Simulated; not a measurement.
# Ce2Zn2Cs2Se6, PBE: a self-consistent calculation at fixed positions

Program: an electronic-structure code (development build), plane waves with its own PAW datasets. The cell is a known structure type with other elements put in, then strained and with its atoms displaced. It was generated, and needn't be a real material.

## Input

Lengths are in Å, energies in eV and positions fractional. Keys for the starting density, mixing and convergence are left out.

```yaml
crystal:
  lattice:
    - [4.301499, -0.006741, 0.070817]
    - [2.162852, -7.700132, 0.029943]
    - [-0.184352, -0.007924, -11.227459]
  atoms:
    - { symbol: Ce, position: [0.999341, 0.995569, 0.002166] }
    - { symbol: Ce, position: [0.999497, 0.001715, 0.501624] }
    - { symbol: Zn, position: [0.472025, 0.076831, 0.748117] }
    - { symbol: Zn, position: [0.538225, 0.925986, 0.25818] }
    - { symbol: Cs, position: [0.741275, 0.518102, 0.753421] }
    - { symbol: Cs, position: [0.249786, 0.488445, 0.251959] }
    - { symbol: Se, position: [0.067165, 0.875795, 0.744696] }
    - { symbol: Se, position: [0.949596, 0.122205, 0.250119] }
    - { symbol: Se, position: [0.382503, 0.246524, 0.953169] }
    - { symbol: Se, position: [0.622772, 0.75484, 0.443659] }
    - { symbol: Se, position: [0.622742, 0.753892, 0.048043] }
    - { symbol: Se, position: [0.387288, 0.242919, 0.554084] }
kpoints:
  mp_grid: { grid: [4, 3, 2], shift: [0.0, 0.0, 0.0] }
magnetization:
  spin_polarized: false
scf:
  occupations: { method: fermi_dirac }
  lower_state_search: "off"
hamiltonian:
  pseudopotentials: { kind: paw }
  xc: pbe
basis:
  ecutwfc: 420
```

## Result

- Free energy: -63961.2753 eV per cell, -5330.1063 eV per atom (its zero depends on the PAW datasets)
- Energy extrapolated to zero smearing: -63960.9593 eV per cell
- Valence electrons: 162
- k-points at the start of the run: 14
- Spin: not polarised

Electrons near each atom are the smooth valence density's integral over a sphere (radii in Å: Ce 1.40, Zn 1.40, Cs 1.40, Se 1.40). The spheres may overlap, only waves up to 11 Å⁻¹ are summed, and the values aren't ionic charges.

| Atom | Electrons |
|---|---|
| Ce 1 | 9.32 |
| Ce 2 | 9.32 |
| Zn 3 | 11.14 |
| Zn 4 | 11.17 |
| Cs 5 | 6.70 |
| Cs 6 | 6.70 |
| Se 7 | 15.08 |
| Se 8 | 15.09 |
| Se 9 | 15.03 |
| Se 10 | 15.08 |
| Se 11 | 15.05 |
| Se 12 | 15.08 |

Long-wave Fourier components of the smooth valence density, as its integral over the cell times exp(-iG·r), in electrons:

| h k l | d, Å | Re | Im |
|---|---|---|---|
| 0 0 1 | 11.223 | -0.69 | -0.35 |
| 0 1 0 | 7.697 | 48.7 | 0.44 |
| 0 1 1 | 6.352 | 5.38 | -0.28 |
| 0 1 -1 | 6.343 | -8.23 | 0.05 |
| 0 0 2 | 5.611 | 1.03 | 0.05 |
| 0 1 2 | 4.537 | -11.9 | -1.14 |
| 0 1 -2 | 4.531 | -7.84 | 0.41 |
| 1 1 0 | 4.145 | -18.1 | 0.60 |
| 1 0 0 | 4.138 | -19.3 | 0.31 |
| 1 1 -1 | 3.928 | 17.1 | -1.23 |
| 1 0 -1 | 3.923 | -14.7 | 0.98 |
| 1 1 1 | 3.849 | -17.4 | 1.01 |
| 0 2 0 | 3.848 | -16.9 | -0.61 |
| 1 0 1 | 3.843 | 14.9 | -0.97 |

This state isn't known to be the ground state.
